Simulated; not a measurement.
# CH4, r2SCAN: a self-consistent calculation at fixed positions

Program: an electronic-structure code (development build), plane waves with its own PAW datasets. The system is an isolated atom, molecule or cluster in a periodic box.

## Input

Lengths are in Å, energies in eV and positions fractional. Keys for the starting density, mixing and convergence are left out.

```yaml
crystal:
  lattice:
    - [11.510378, 0.0, 0.0]
    - [0.0, 11.571035, 0.0]
    - [0.0, 0.0, 11.341764]
  atoms:
    - { symbol: C, position: [0.519672743, 0.488629692, 0.513683978], spin: 1.0 }
    - { symbol: H, position: [0.429658807, 0.516496147, 0.529142491], spin: 0.0 }
    - { symbol: H, position: [0.54464393, 0.430856056, 0.572163555], spin: 0.0 }
    - { symbol: H, position: [0.570341193, 0.569143944, 0.526490669], spin: 0.0 }
    - { symbol: H, position: [0.536399715, 0.463069816, 0.427836445], spin: 0.0 }
kpoints:
  mp_grid: { grid: [1, 1, 1], shift: [0.0, 0.0, 0.0] }
magnetization:
  spin_polarized: true
scf:
  occupations: { method: fermi_dirac }
hamiltonian:
  pseudopotentials: { kind: paw }
  xc: r2scan
basis:
  ecutwfc: 500
total_charge: 1
```

## Result

- Free energy: -304.5790 eV per cell, -60.9158 eV per atom (its zero depends on the PAW datasets)
- Energy extrapolated to zero smearing: -304.5789 eV per cell
- Valence electrons: 7
- k-points at the start of the run: 1
- Spin: collinear
- Total spin moment of the cell: about 1.0 μB

Electrons near each atom are the smooth valence density's integral over a sphere (radii in Å: C 1.06, H 0.66). The spheres may overlap, only waves up to 11 Å⁻¹ are summed, and the values aren't ionic charges. The spin moments are the program's own, from other spheres that don't overlap.

| Atom | Electrons | Spin moment, μB |
|---|---|---|
| C 1 | 4.54 | 0.09 |
| H 2 | 0.76 | 0.08 |
| H 3 | 1.01 | -0.01 |
| H 4 | 0.65 | 0.20 |
| H 5 | 0.90 | 0.02 |

Long-wave Fourier components of the smooth valence density, as its integral over the cell times exp(-iG·r), in electrons:

| h k l | d, Å | Re | Im |
|---|---|---|---|
| 0 1 0 | 11.571 | -6.64 | -0.44 |
| 1 0 0 | 11.510 | -6.61 | 0.84 |
| 0 0 1 | 11.342 | -6.60 | 0.58 |
| 1 1 0 | 8.160 | 6.37 | -0.34 |
| 1 -1 0 | 8.160 | 6.16 | -1.21 |
| 0 1 1 | 8.100 | 6.30 | -0.15 |
| 0 1 -1 | 8.100 | 6.22 | 0.92 |
| 1 0 1 | 8.079 | 6.19 | -1.32 |
| 1 0 -1 | 8.079 | 6.26 | -0.24 |
| 1 1 1 | 6.624 | -6.02 | 0.85 |
| 1 1 -1 | 6.624 | -5.99 | -0.17 |
| 1 -1 1 | 6.624 | -5.75 | 1.58 |
| 1 -1 -1 | 6.624 | -5.89 | 0.62 |
| 0 2 0 | 5.785 | 5.66 | 0.78 |

This state isn't known to be the ground state.
